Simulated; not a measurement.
# Mn2Pt2, PBE0: a self-consistent calculation at fixed positions

Program: an electronic-structure code (development build), plane waves with its own PAW datasets. The cell is a known structure type with other elements put in, then strained and with its atoms displaced. It was generated, and needn't be a real material.

## Input

Lengths are in Å, energies in eV and positions fractional. Keys for the starting density, mixing and convergence are left out.

```yaml
crystal:
  lattice:
    - [3.826207, 0.06113, 0.019674]
    - [0.06113, 3.828694, -0.015353]
    - [0.018913, -0.014759, 3.685236]
  atoms:
    - { symbol: Mn, position: [0.9758, 0.501626, 0.505058], spin: 4.5 }
    - { symbol: Mn, position: [0.493563, 0.995536, 0.504483], spin: -4.5 }
    - { symbol: Pt, position: [0.995749, 0.006039, 0.992053] }
    - { symbol: Pt, position: [0.498247, 0.51033, 0.99286] }
kpoints:
  mp_grid: { grid: [3, 3, 3], shift: [0, 0, 0] }
magnetization:
  spin_polarized: true
scf:
  occupations: { method: fermi_dirac }
hamiltonian:
  pseudopotentials: { kind: paw }
  xc: pbe0
basis:
  ecutwfc: 420
```

## Result

The hybrid ran on the mesh above. Its free energy and density were then corrected to a 5×5×5 mesh, by adding the change that a PBE run showed between the two meshes.

- Free energy: -32843.9170 eV per cell, -8210.9792 eV per atom (its zero depends on the PAW datasets)
- Valence electrons: 66
- k-points at the start of the run: 14
- Spin: collinear
- Total spin moment of the cell: about 0.1 μB

Electrons near each atom are the smooth valence density's integral over a sphere (radii in Å: Mn 1.40, Pt 1.40). The spheres may overlap, only waves up to 11 Å⁻¹ are summed, and the values aren't ionic charges. The spin moments are the program's own, from other spheres that don't overlap.

| Atom | Electrons | Spin moment, μB |
|---|---|---|
| Mn 1 | 14.61 | 4.07 |
| Mn 2 | 14.60 | -4.08 |
| Pt 3 | 17.40 | 0.00 |
| Pt 4 | 17.41 | 0.03 |

Long-wave Fourier components of the smooth valence density, as its integral over the cell times exp(-iG·r), in electrons:

| h k l | d, Å | Re | Im |
|---|---|---|---|
| 0 1 0 | 3.827 | 0.01 | 0.81 |
| 1 0 0 | 3.825 | -0.13 | 1.52 |
| 0 0 1 | 3.685 | 2.56 | 1.92 |
| 1 1 0 | 2.750 | 0.48 | -2.72 |
| 1 0 1 | 2.668 | 0.05 | -0.84 |
| 0 1 -1 | 2.666 | 0.03 | -0.12 |
| 1 -1 0 | 2.663 | 0.20 | -0.32 |
| 0 1 1 | 2.644 | -0.01 | -0.10 |
| 1 0 -1 | 2.640 | 0.13 | -0.99 |
| 1 1 1 | 2.205 | 31.3 | 1.46 |
| 1 1 -1 | 2.202 | 31.1 | 1.02 |
| 1 -1 1 | 2.172 | 30.6 | 2.64 |
| 1 -1 -1 | 2.145 | 30.1 | 2.19 |
| 0 2 0 | 1.914 | 26.0 | -0.95 |

This state isn't known to be the ground state.
